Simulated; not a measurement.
# TiN2Cl2, r2SCAN +U with spin-orbit coupling: a self-consistent calculation at fixed positions

Program: an electronic-structure code (development build), plane waves with its own PAW datasets. The cell is a known structure type with other elements put in, at an estimated volume. It was generated, and needn't be a real material.

## Input

Lengths are in Å, energies in eV and positions fractional. Keys for the starting density, mixing and convergence are left out.

```yaml
crystal:
  lattice:
    - [3.922458, 3.975581, 0.0]
    - [3.922458, -3.975581, 0.0]
    - [0.0, 0.0, -3.798027]
  atoms:
    - { symbol: Ti, position: [0.0, 0.0, 0.0], spin: 1, spin_axis: [0.0, 0.0, -1.0] }
    - { symbol: "N", position: [0.25, 0.75, 0.0] }
    - { symbol: "N", position: [0.75, 0.25, 0.0] }
    - { symbol: Cl, position: [0.226, 0.226, 0.5] }
    - { symbol: Cl, position: [0.774, 0.774, 0.5] }
kpoints:
  mp_grid: { grid: [3, 3, 5], shift: [0.0, 0.0, 0.5] }
magnetization:
  noncollinear: true
  spin_orbit: true
scf:
  occupations: { method: fermi_dirac, width: 0.0301 }
hamiltonian:
  pseudopotentials: { kind: paw_fr }
  xc: r2scan
  hubbard:
    projectors: all-electron-ortho-atomic
    sites: [{ species: Ti, l: d, u_eff: 6.0 }]
basis:
  ecutwfc: 500
```

## Result

- Free energy: -5433.5598 eV per cell, -1086.7120 eV per atom (its zero depends on the PAW datasets)
- Energy extrapolated to zero smearing: -5433.5598 eV per cell
- Valence electrons: 36
- k-points at the start of the run: 12
- Spin: spinor wavefunctions
- Total spin moment of the cell: about (0.0, 0.0, 4.0) μB

Electrons near each atom are the smooth valence density's integral over a sphere (radii in Å: Ti 1.40, N 1.02, Cl 1.28). The spheres may overlap, only waves up to 11 Å⁻¹ are summed, and the values aren't ionic charges. The spin moments are the program's own, under a smooth weight round each atom that overlaps its neighbours', so an atom can show some of a neighbour's spin and they needn't add up to the total.

| Atom | Electrons | Spin moment (x, y, z), μB |
|---|---|---|
| Ti 1 | 10.86 | 0.00, 0.00, -0.71 |
| N 2 | 4.28 | 0.00, 0.00, 1.96 |
| N 3 | 4.28 | 0.00, 0.00, 1.96 |
| Cl 4 | 6.22 | 0.00, 0.00, 0.10 |
| Cl 5 | 6.22 | 0.00, 0.00, 0.10 |

Eigenvalues of the Hubbard occupation matrices (spin and orbital together):

- Ti 1 3d: 0.03 0.04 0.04 0.07 0.09 0.14 0.17 0.22 0.52 0.90

Long-wave Fourier components of the smooth valence density, as its integral over the cell times exp(-iG·r), in electrons:

| h k l | d, Å | Re | Im |
|---|---|---|---|
| 0 1 0 | 5.584 | 11.5 | 0.00 |
| 1 0 0 | 5.584 | 11.5 | 0.00 |
| 1 -1 0 | 3.976 | 10.2 | 0.00 |
| 1 1 0 | 3.922 | 7.18 | 0.00 |
| 0 0 1 | 3.798 | 6.75 | 0.00 |
| 0 1 1 | 3.140 | 6.27 | 0.00 |
| 0 1 -1 | 3.140 | 6.27 | 0.00 |
| 1 0 1 | 3.140 | 6.27 | 0.00 |
| 1 0 -1 | 3.140 | 6.27 | 0.00 |
| 0 2 0 | 2.792 | -5.19 | 0.00 |
| 2 0 0 | 2.792 | -5.19 | 0.00 |
| 1 -1 1 | 2.746 | -5.39 | 0.00 |
| 1 -1 -1 | 2.746 | -5.39 | 0.00 |
| 1 1 1 | 2.728 | 18.5 | 0.00 |

This state isn't known to be the ground state.
